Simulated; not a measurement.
# Be4Sr2Hg4, PBE: a self-consistent calculation at fixed positions

Program: an electronic-structure code (development build), plane waves with its own PAW datasets. The cell is a known structure type with other elements put in, at an estimated volume. It was generated, and needn't be a real material.

## Input

Lengths are in Å, energies in eV and positions fractional. Keys for the starting density, mixing and convergence are left out.

```yaml
crystal:
  lattice:
    - [-3.292641, 3.292641, 4.423084]
    - [3.292641, -3.292641, 4.423084]
    - [3.292641, 3.292641, -4.423084]
  atoms:
    - { symbol: Be, position: [0.872, 0.372, 0.244] }
    - { symbol: Be, position: [0.372, 0.128, 0.5] }
    - { symbol: Be, position: [0.128, 0.628, 0.756] }
    - { symbol: Be, position: [0.628, 0.872, 0.5] }
    - { symbol: Sr, position: [0.25, 0.25, 0.0] }
    - { symbol: Sr, position: [0.75, 0.75, 0.0] }
    - { symbol: Hg, position: [0.333, 0.833, 0.166] }
    - { symbol: Hg, position: [0.833, 0.667, 0.5] }
    - { symbol: Hg, position: [0.667, 0.167, 0.834] }
    - { symbol: Hg, position: [0.167, 0.333, 0.5] }
kpoints:
  mp_grid: { grid: [4, 4, 4], shift: [0.5, 0.5, 0.5] }
magnetization:
  spin_polarized: false
scf:
  occupations: { method: fermi_dirac }
  lower_state_search: "off"
hamiltonian:
  pseudopotentials: { kind: paw }
  xc: pbe
basis:
  ecutwfc: 420
```

## Result

- Free energy: -62701.2598 eV per cell, -6270.1260 eV per atom (its zero depends on the PAW datasets)
- Energy extrapolated to zero smearing: -62701.1709 eV per cell
- Valence electrons: 108
- k-points at the start of the run: 11
- Spin: not polarised

Electrons near each atom are the smooth valence density's integral over a sphere (radii in Å: Be 1.31, Sr 1.40, Hg 1.40). The spheres may overlap, only waves up to 11 Å⁻¹ are summed, and the values aren't ionic charges.

| Atom | Electrons |
|---|---|
| Be 1 | 4.13 |
| Be 2 | 4.13 |
| Be 3 | 4.13 |
| Be 4 | 4.13 |
| Sr 5 | 8.06 |
| Sr 6 | 8.06 |
| Hg 7 | 19.25 |
| Hg 8 | 19.25 |
| Hg 9 | 19.25 |
| Hg 10 | 19.25 |

Long-wave Fourier components of the smooth valence density, as its integral over the cell times exp(-iG·r), in electrons:

| h k l | d, Å | Re | Im |
|---|---|---|---|
| 0 0 1 | 4.657 | -4.83 | 0.00 |
| 1 -1 0 | 4.657 | -4.83 | 0.00 |
| 1 1 -1 | 4.423 | 55.1 | 0.00 |
| 1 -1 1 | 3.293 | -16.7 | 0.00 |
| 1 -1 -1 | 3.293 | -16.7 | 0.00 |
| 0 2 -1 | 3.207 | -24.3 | 0.00 |
| 1 1 0 | 3.207 | -24.3 | 0.00 |
| 1 1 -2 | 3.207 | -24.3 | 0.00 |
| 2 0 -1 | 3.207 | -24.3 | 0.00 |
| 0 1 1 | 2.794 | 33.4 | 0.00 |
| 0 1 -2 | 2.794 | -33.4 | 0.00 |
| 1 0 1 | 2.794 | -33.4 | 0.00 |
| 1 0 -2 | 2.794 | 33.4 | 0.00 |
| 1 -2 0 | 2.794 | -33.4 | 0.00 |

This state isn't known to be the ground state.
